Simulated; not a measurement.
# As2Mg2La2, a composed functional: a self-consistent calculation at fixed positions

Program: an electronic-structure code (development build), plane waves with its own PAW datasets. The cell is a known structure type with other elements put in, then strained and with its atoms displaced. It was generated, and needn't be a real material.

## Input

Lengths are in Å, energies in eV and positions fractional. Keys for the starting density, mixing and convergence are left out.

```yaml
crystal:
  lattice:
    - [0.004912, 4.105766, -0.054482]
    - [4.183462, 0.004912, 0.015348]
    - [2.066787, 2.152605, -7.44034]
  atoms:
    - { symbol: As, position: [0.023547, 0.08541, 0.980802] }
    - { symbol: As, position: [0.684067, 0.267746, 0.483656] }
    - { symbol: Mg, position: [0.169166, 0.16831, 0.646716] }
    - { symbol: Mg, position: [0.869663, 0.356821, 0.188526] }
    - { symbol: La, position: [0.58279, 0.494246, 0.838134] }
    - { symbol: La, position: [0.308042, 0.816099, 0.321886] }
kpoints:
  mp_grid: { grid: [5, 5, 3], shift: [0.5, 0.5, 0.5] }
magnetization:
  spin_polarized: false
scf:
  occupations: { method: fermi_dirac, width: 0.0556 }
  lower_state_search: "off"
hamiltonian:
  pseudopotentials: { kind: paw }
  xc: { exchange: { rpw86: 0.35, rpbe: 0.65 }, correlation: lyp }
basis:
  ecutwfc: 420
```

## Result

- Free energy: -26143.5368 eV per cell, -4357.2561 eV per atom (its zero depends on the PAW datasets)
- Energy extrapolated to zero smearing: -26143.5340 eV per cell
- Valence electrons: 72
- k-points at the start of the run: 38
- Spin: not polarised

Electrons near each atom are the smooth valence density's integral over a sphere (radii in Å: As 1.40, Mg 1.40, La 1.40). The spheres may overlap, only waves up to 11 Å⁻¹ are summed, and the values aren't ionic charges.

| Atom | Electrons |
|---|---|
| As 1 | 14.55 |
| As 2 | 14.59 |
| Mg 3 | 9.59 |
| Mg 4 | 9.69 |
| La 5 | 8.43 |
| La 6 | 8.38 |

Long-wave Fourier components of the smooth valence density, as its integral over the cell times exp(-iG·r), in electrons:

| h k l | d, Å | Re | Im |
|---|---|---|---|
| 0 0 1 | 7.419 | -1.31 | -1.42 |
| 0 1 0 | 4.034 | 4.12 | -26.0 |
| 0 1 1 | 4.019 | 7.35 | 6.73 |
| 1 0 1 | 3.983 | 19.0 | -4.58 |
| 1 0 0 | 3.929 | 8.92 | 5.23 |
| 0 0 2 | 3.709 | 8.89 | 1.30 |
| 0 1 -1 | 3.206 | 0.11 | 1.97 |
| 1 0 2 | 3.200 | 1.30 | -2.45 |
| 0 1 2 | 3.182 | 1.21 | -13.0 |
| 1 0 -1 | 3.118 | 7.10 | -0.55 |
| 1 1 1 | 2.934 | -0.09 | -11.6 |
| 1 -1 0 | 2.926 | 0.08 | -2.91 |
| 1 -1 1 | 2.745 | 14.3 | 26.8 |
| 1 1 2 | 2.741 | 7.43 | 16.3 |

This state isn't known to be the ground state.
